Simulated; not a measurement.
# Ag2Be4, a composed functional: a self-consistent calculation at fixed positions

Program: an electronic-structure code (development build), plane waves with its own PAW datasets. The cell is strained, with displaced atoms. It was generated, and needn't be a real material.

## Input

Lengths are in Å, energies in eV and positions fractional. Keys for the starting density, mixing and convergence are left out.

```yaml
crystal:
  lattice:
    - [-0.0328, 3.234796, 3.282679]
    - [3.25758, -0.019262, 3.269141]
    - [3.20049, 3.164169, 0.037827]
  atoms:
    - { symbol: Ag, position: [0.913402, 0.022472, 0.941377] }
    - { symbol: Ag, position: [0.208196, 0.269587, 0.336396] }
    - { symbol: Be, position: [0.614043, 0.661391, 0.586302] }
    - { symbol: Be, position: [0.126619, 0.633086, 0.610254] }
    - { symbol: Be, position: [0.636943, 0.598352, 0.126191] }
    - { symbol: Be, position: [0.596831, 0.182671, 0.638525] }
kpoints:
  mp_grid: { grid: [5, 5, 5], shift: [0.0, 0.0, 0.5] }
magnetization:
  spin_polarized: false
scf:
  occupations: { method: gaussian, width: 0.1418 }
  lower_state_search: "off"
hamiltonian:
  pseudopotentials: { kind: paw }
  xc: { exchange: r2scan, correlation: pbe }
basis:
  ecutwfc: 500
```

## Result

- Free energy: -15578.2617 eV per cell, -2596.3769 eV per atom (its zero depends on the PAW datasets)
- Energy extrapolated to zero smearing: -15578.2561 eV per cell
- Valence electrons: 46
- k-points at the start of the run: 63
- Spin: not polarised

Electrons near each atom are the smooth valence density's integral over a sphere (radii in Å: Ag 1.40, Be 1.31). The spheres may overlap, only waves up to 11 Å⁻¹ are summed, and the values aren't ionic charges.

| Atom | Electrons |
|---|---|
| Ag 1 | 18.54 |
| Ag 2 | 18.48 |
| Be 3 | 2.13 |
| Be 4 | 2.10 |
| Be 5 | 2.05 |
| Be 6 | 2.33 |

Long-wave Fourier components of the smooth valence density, as its integral over the cell times exp(-iG·r), in electrons:

| h k l | d, Å | Re | Im |
|---|---|---|---|
| 1 0 0 | 3.783 | 14.7 | -5.27 |
| 0 1 0 | 3.762 | 11.0 | -15.2 |
| 1 1 1 | 3.731 | 14.5 | 22.2 |
| 0 0 1 | 3.674 | 4.48 | -5.99 |
| 1 1 0 | 3.257 | -0.79 | 3.38 |
| 0 1 1 | 3.244 | 2.79 | 11.2 |
| 1 0 1 | 3.208 | -4.31 | 14.2 |
| 1 -1 0 | 2.314 | 17.1 | 9.98 |
| 1 2 1 | 2.308 | 16.7 | 1.06 |
| 2 1 1 | 2.304 | 12.3 | 8.12 |
| 1 0 -1 | 2.289 | 16.6 | 8.85 |
| 0 1 -1 | 2.267 | 17.5 | -0.85 |
| 1 1 2 | 2.250 | 9.69 | 0.85 |
| 0 2 1 | 1.972 | 13.9 | 6.41 |

This state isn't known to be the ground state.
